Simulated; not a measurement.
# O6Pb2Fe2, r2SCAN +U: a self-consistent calculation at fixed positions

Program: an electronic-structure code (development build), plane waves with its own PAW datasets. The cell is a known structure type with other elements put in, at an estimated volume. It was generated, and needn't be a real material.

## Input

Lengths are in Å, energies in eV and positions fractional. Keys for the starting density, mixing and convergence are left out.

```yaml
crystal:
  lattice:
    - [3.83362264, 0.0, 0.0]
    - [0.0, 7.66724528, 0.0]
    - [0.0, 0.0, 4.0603656]
  atoms:
    - { symbol: O, position: [0.5, 0.0, 0.613] }
    - { symbol: O, position: [0.5, 0.5, 0.613] }
    - { symbol: O, position: [0.0, 0.25, 0.613] }
    - { symbol: O, position: [0.0, 0.75, 0.613] }
    - { symbol: O, position: [0.5, 0.25, 0.1339] }
    - { symbol: O, position: [0.5, 0.75, 0.1339] }
    - { symbol: Pb, position: [0.0, 0.0, 0.0] }
    - { symbol: Pb, position: [0.0, 0.5, 0.0] }
    - { symbol: Fe, position: [0.5, 0.25, 0.5281], spin: 4.0 }
    - { symbol: Fe, position: [0.5, 0.75, 0.5281], spin: 4.0 }
kpoints:
  mp_grid: { grid: [5, 3, 5], shift: [0.5, 0.0, 0.0] }
magnetization:
  spin_polarized: true
scf:
  occupations: { method: fermi_dirac, width: 0.027 }
  lower_state_search: "off"
hamiltonian:
  pseudopotentials: { kind: paw }
  xc: r2scan
  hubbard:
    projectors: all-electron-ortho-atomic
    sites: [{ species: Fe, l: d, u: 2.94, j: 0.88 }]
basis:
  ecutwfc: 500
```

## Result

- Free energy: -36219.4041 eV per cell, -3621.9404 eV per atom (its zero depends on the PAW datasets)
- Energy extrapolated to zero smearing: -36219.4030 eV per cell
- Valence electrons: 96
- k-points at the start of the run: 18
- Spin: collinear
- Total spin moment of the cell: about 8.0 μB

Electrons near each atom are the smooth valence density's integral over a sphere (radii in Å: O 0.95, Pb 1.40, Fe 1.40). The spheres may overlap, only waves up to 11 Å⁻¹ are summed, and the values aren't ionic charges. The spin moments are the program's own, from other spheres that don't overlap.

| Atom | Electrons | Spin moment, μB |
|---|---|---|
| O 1 | 5.71 | 0.07 |
| O 2 | 5.71 | 0.07 |
| O 3 | 5.71 | 0.07 |
| O 4 | 5.71 | 0.07 |
| O 5 | 5.80 | 0.19 |
| O 6 | 5.80 | 0.19 |
| Pb 7 | 11.85 | 0.01 |
| Pb 8 | 11.85 | 0.01 |
| Fe 9 | 17.02 | 2.95 |
| Fe 10 | 17.02 | 2.95 |

Long-wave Fourier components of the smooth valence density, as the integral over the cell of the density times exp(-iG·r), in electrons:

| h k l | d, Å | Re | Im |
|---|---|---|---|
| 0 0 1 | 4.060 | -15.0 | 10.1 |
| 0 2 0 | 3.834 | -16.7 | 0.00 |
| 1 0 0 | 3.834 | -16.7 | 0.00 |
| 0 2 1 | 2.788 | 29.2 | 2.62 |
| 0 2 -1 | 2.788 | 29.2 | -2.62 |
| 1 0 1 | 2.788 | 29.2 | 2.61 |
| 1 0 -1 | 2.788 | 29.2 | -2.61 |
| 1 2 0 | 2.711 | 25.9 | 0.00 |
| 1 -2 0 | 2.711 | 25.9 | 0.00 |
| 1 2 1 | 2.255 | 7.68 | -11.4 |
| 1 2 -1 | 2.255 | 7.68 | 11.4 |
| 1 -2 1 | 2.255 | 7.68 | -11.4 |
| 1 -2 -1 | 2.255 | 7.68 | 11.4 |
| 0 0 2 | 2.030 | 25.8 | -24.3 |

This state isn't known to be the ground state.
